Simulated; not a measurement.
# Na4O8Ga4, PBE: a self-consistent calculation at fixed positions

Program: an electronic-structure code (development build), plane waves with its own PAW datasets. The cell is strained, with displaced atoms. It was generated, and needn't be a real material.

## Input

Lengths are in Å, energies in eV and positions fractional. Keys for the starting density, mixing and convergence are left out.

```yaml
crystal:
  lattice:
    - [5.47143, 0.002331, 0.013507]
    - [0.003055, 7.199026, 0.044711]
    - [0.013015, 0.032873, 5.252059]
  atoms:
    - { symbol: Na, position: [0.554722, 0.88548, 0.020716] }
    - { symbol: Na, position: [0.441192, 0.115537, 0.518297] }
    - { symbol: Na, position: [0.935438, 0.378579, 0.51636] }
    - { symbol: Na, position: [0.070342, 0.618042, 0.006376] }
    - { symbol: O, position: [0.373758, 0.169286, 0.065865] }
    - { symbol: O, position: [0.631977, 0.832516, 0.575264] }
    - { symbol: O, position: [0.117588, 0.66989, 0.582684] }
    - { symbol: O, position: [0.87803, 0.337447, 0.089442] }
    - { symbol: O, position: [0.971371, 0.912139, 0.165837] }
    - { symbol: O, position: [0.027682, 0.096735, 0.667069] }
    - { symbol: O, position: [0.526339, 0.419663, 0.644072] }
    - { symbol: O, position: [0.46554, 0.575847, 0.157194] }
    - { symbol: Ga, position: [0.071606, 0.115884, 0.987946] }
    - { symbol: Ga, position: [0.944972, 0.883909, 0.483877] }
    - { symbol: Ga, position: [0.413077, 0.629385, 0.50913] }
    - { symbol: Ga, position: [0.554338, 0.368988, 0.000359] }
kpoints:
  mp_grid: { grid: [4, 3, 4], shift: [0.0, 0.5, 0.5] }
magnetization:
  spin_polarized: false
scf:
  occupations: { method: fermi_dirac }
  lower_state_search: "off"
hamiltonian:
  pseudopotentials: { kind: paw }
  xc: pbe
basis:
  ecutwfc: 420
```

## Result

- Free energy: -25625.3337 eV per cell, -1601.5834 eV per atom (its zero depends on the PAW datasets)
- Energy extrapolated to zero smearing: -25625.3337 eV per cell
- Valence electrons: 136
- k-points at the start of the run: 24
- Spin: not polarised

Electrons near each atom are the smooth valence density's integral over a sphere (radii in Å: Na 1.40, O 0.95, Ga 1.40). The spheres may overlap, only waves up to 11 Å⁻¹ are summed, and the values aren't ionic charges.

| Atom | Electrons |
|---|---|
| Na 1 | 8.40 |
| Na 2 | 8.42 |
| Na 3 | 8.47 |
| Na 4 | 8.47 |
| O 5 | 5.84 |
| O 6 | 5.74 |
| O 7 | 5.84 |
| O 8 | 5.70 |
| O 9 | 5.86 |
| O 10 | 5.82 |
| O 11 | 5.77 |
| O 12 | 5.76 |
| Ga 13 | 13.86 |
| Ga 14 | 13.81 |
| Ga 15 | 13.75 |
| Ga 16 | 13.61 |

Long-wave Fourier components of the smooth valence density, as the integral over the cell of the density times exp(-iG·r), in electrons:

| h k l | d, Å | Re | Im |
|---|---|---|---|
| 0 1 0 | 7.199 | 1.03 | -0.57 |
| 1 0 0 | 5.471 | 0.55 | -3.52 |
| 0 0 1 | 5.252 | -0.25 | 0.54 |
| 1 1 0 | 4.358 | 18.6 | 1.93 |
| 1 -1 0 | 4.354 | 15.9 | -0.11 |
| 0 1 1 | 4.268 | 3.36 | -19.9 |
| 0 1 -1 | 4.218 | -2.88 | -18.9 |
| 1 0 1 | 3.798 | 0.21 | -1.25 |
| 1 0 -1 | 3.780 | -2.92 | -0.84 |
| 0 2 0 | 3.599 | 3.05 | 0.22 |
| 1 1 1 | 3.373 | -0.18 | -7.07 |
| 1 -1 -1 | 3.358 | 2.27 | -8.14 |
| 1 -1 1 | 3.346 | 0.70 | -8.65 |
| 1 1 -1 | 3.335 | -3.30 | -6.04 |

This state isn't known to be the ground state.
